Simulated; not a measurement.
# Cr4Nd2Si4, PBE: a self-consistent calculation at fixed positions

Program: an electronic-structure code (development build), plane waves with its own PAW datasets. The cell is disordered. It was generated, and needn't be a real material.

## Input

Lengths are in Å, energies in eV and positions fractional. Keys for the starting density, mixing and convergence are left out.

```yaml
crystal:
  lattice:
    - [5.314518, -0.692921, -0.184061]
    - [-0.765633, 6.019614, -1.243963]
    - [-0.359059, -0.238793, 5.709252]
  atoms:
    - { symbol: Cr, position: [0.88313, 0.753888, 0.458929] }
    - { symbol: Cr, position: [0.393713, 0.684791, 0.452081] }
    - { symbol: Nd, position: [0.964515, 0.309527, 0.492432] }
    - { symbol: Cr, position: [0.307921, 0.063535, 0.671976] }
    - { symbol: Cr, position: [0.931957, 0.232999, 0.970015] }
    - { symbol: Si, position: [0.640894, 0.851791, 0.854237] }
    - { symbol: Si, position: [0.765237, 0.535879, 0.875798] }
    - { symbol: Si, position: [0.56649, 0.311176, 0.153571] }
    - { symbol: Si, position: [0.342872, 0.45163, 0.906037] }
    - { symbol: Nd, position: [0.192315, 0.901804, 0.101063] }
kpoints:
  mp_grid: { grid: [4, 3, 4], shift: [0.5, 0.0, 0.5] }
magnetization:
  spin_polarized: false
scf:
  occupations: { method: fermi_dirac }
  lower_state_search: "off"
hamiltonian:
  pseudopotentials: { kind: paw }
  xc: pbe
basis:
  ecutwfc: 420
```

## Result

- Free energy: -30707.8653 eV per cell, -3070.7865 eV per atom (its zero depends on the PAW datasets)
- Energy extrapolated to zero smearing: -30707.3117 eV per cell
- Valence electrons: 100
- k-points at the start of the run: 24
- Spin: not polarised

Electrons near each atom are the smooth valence density's integral over a sphere (radii in Å: Cr 1.40, Nd 1.40, Si 1.40). The spheres may overlap, only waves up to 11 Å⁻¹ are summed, and the values aren't ionic charges.

| Atom | Electrons |
|---|---|
| Cr 1 | 13.19 |
| Cr 2 | 13.29 |
| Nd 3 | 11.79 |
| Cr 4 | 13.36 |
| Cr 5 | 13.65 |
| Si 6 | 3.64 |
| Si 7 | 3.83 |
| Si 8 | 3.66 |
| Si 9 | 3.88 |
| Nd 10 | 11.78 |

Long-wave Fourier components of the smooth valence density, as its integral over the cell times exp(-iG·r), in electrons:

| h k l | d, Å | Re | Im |
|---|---|---|---|
| 0 1 0 | 5.798 | 8.26 | 2.13 |
| 0 0 1 | 5.500 | -11.8 | 2.86 |
| 1 0 0 | 5.141 | 14.9 | -9.62 |
| 0 1 -1 | 4.650 | -4.73 | -22.7 |
| 1 -1 0 | 4.499 | -3.61 | -0.09 |
| 1 0 -1 | 4.087 | 1.11 | 4.87 |
| 1 -1 1 | 3.605 | -1.45 | 0.64 |
| 0 1 1 | 3.550 | 17.3 | -11.2 |
| 1 0 1 | 3.494 | 6.47 | -1.21 |
| 1 1 0 | 3.415 | 5.23 | -24.1 |
| 1 -1 -1 | 3.371 | -5.77 | -1.53 |
| 1 1 -1 | 3.311 | 5.09 | 8.56 |
| 0 2 -1 | 2.900 | 2.20 | 0.12 |
| 0 2 0 | 2.899 | -19.8 | -2.64 |

This state isn't known to be the ground state.
